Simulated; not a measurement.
# Gd8Se7S, PBE +U: a self-consistent calculation at fixed positions

Program: an electronic-structure code (development build), plane waves with its own PAW datasets. The cell is a crystal's, with a point defect. It was generated, and needn't be a real material.

## Input

Lengths are in Å, energies in eV and positions fractional. Keys for the starting density, mixing and convergence are left out.

```yaml
crystal:
  lattice:
    - [-0.055501, 5.690948, 5.809196]
    - [5.845862, 5.671132, -0.035685]
    - [-2.828365, 5.594408, -2.780308]
  atoms:
    - { symbol: Gd, position: [0.006962, 2.1e-05, 0.009462], spin: 7.0 }
    - { symbol: Gd, position: [0.504578, 0.010564, 0.024202], spin: 7.0 }
    - { symbol: Gd, position: [0.489064, 0.497984, 0.984548], spin: -7.0 }
    - { symbol: Gd, position: [0.762357, 0.746396, 0.49252], spin: 7.0 }
    - { symbol: Gd, position: [0.020036, 0.458207, 0.990037], spin: -7.0 }
    - { symbol: Gd, position: [0.247171, 0.754954, 0.499407], spin: 7.0 }
    - { symbol: Gd, position: [0.259205, 0.242287, 0.481705], spin: -7.0 }
    - { symbol: Gd, position: [0.749503, 0.268819, 0.49242], spin: -7.0 }
    - { symbol: Se, position: [0.380549, 0.344661, 0.772654] }
    - { symbol: Se, position: [0.896501, 0.377656, 0.76183] }
    - { symbol: Se, position: [0.857395, 0.907653, 0.763966] }
    - { symbol: Se, position: [0.115152, 0.132981, 0.241941] }
    - { symbol: Se, position: [0.377007, 0.868721, 0.759603] }
    - { symbol: Se, position: [0.630546, 0.124321, 0.246397] }
    - { symbol: S, position: [0.618228, 0.637137, 0.238045] }
    - { symbol: Se, position: [0.131827, 0.626009, 0.260675] }
kpoints:
  mp_grid: { grid: [3, 3, 3], shift: [0.5, 0.0, 0.0] }
magnetization:
  spin_polarized: true
scf:
  occupations: { method: gaussian, width: 0.1319 }
hamiltonian:
  pseudopotentials: { kind: paw }
  xc: pbe
  hubbard:
    sites: [{ species: Gd, l: f, u_eff: 5.85 }]
    projectors: all-electron-ortho-atomic
basis:
  ecutwfc: 420
```

## Result

- Free energy: -113868.6195 eV per cell, -7116.7887 eV per atom (its zero depends on the PAW datasets)
- Energy extrapolated to zero smearing: -113868.5883 eV per cell
- Valence electrons: 262
- k-points at the start of the run: 14
- Spin: collinear

Electrons near each atom are the smooth valence density's integral over a sphere (radii in Å: Gd 1.40, Se 1.40, S 1.32). The spheres may overlap, only waves up to 11 Å⁻¹ are summed, and the values aren't ionic charges. The spin moments are the program's own, from other spheres that don't overlap.

| Atom | Electrons | Spin moment, μB |
|---|---|---|
| Gd 1 | 15.83 | 7.03 |
| Gd 2 | 15.89 | 7.00 |
| Gd 3 | 15.78 | -7.06 |
| Gd 4 | 15.70 | 7.09 |
| Gd 5 | 15.96 | -6.96 |
| Gd 6 | 15.74 | 7.07 |
| Gd 7 | 15.78 | -7.07 |
| Gd 8 | 15.73 | -7.09 |
| Se 9 | 15.33 | 0.02 |
| Se 10 | 15.35 | 0.02 |
| Se 11 | 15.22 | -0.02 |
| Se 12 | 15.38 | 0.00 |
| Se 13 | 15.22 | -0.01 |
| Se 14 | 15.32 | 0.00 |
| S 15 | 5.39 | -0.01 |
| Se 16 | 15.27 | 0.00 |

Long-wave Fourier components of the smooth valence density, as its integral over the cell times exp(-iG·r), in electrons:

| h k l | d, Å | Re | Im |
|---|---|---|---|
| 0 1 0 | 7.052 | 9.70 | -15.8 |
| 1 0 0 | 7.020 | 7.22 | -9.63 |
| 1 1 0 | 6.621 | -1.50 | 8.38 |
| 0 0 1 | 6.487 | 5.66 | 5.16 |
| 1 1 1 | 5.637 | 9.53 | 0.33 |
| 1 0 1 | 5.263 | -7.84 | -9.11 |
| 0 1 1 | 5.218 | -2.84 | -15.8 |
| 0 1 -1 | 4.427 | 6.89 | 1.18 |
| 1 0 -1 | 4.385 | 4.88 | 3.64 |
| 1 -1 0 | 4.153 | -8.98 | 5.98 |
| 1 1 -1 | 4.026 | -9.35 | 0.78 |
| 1 2 0 | 3.906 | -2.84 | 7.46 |
| 2 1 0 | 3.889 | -6.86 | -13.0 |
| 2 1 1 | 3.869 | -5.85 | -7.86 |

This state isn't known to be the ground state.
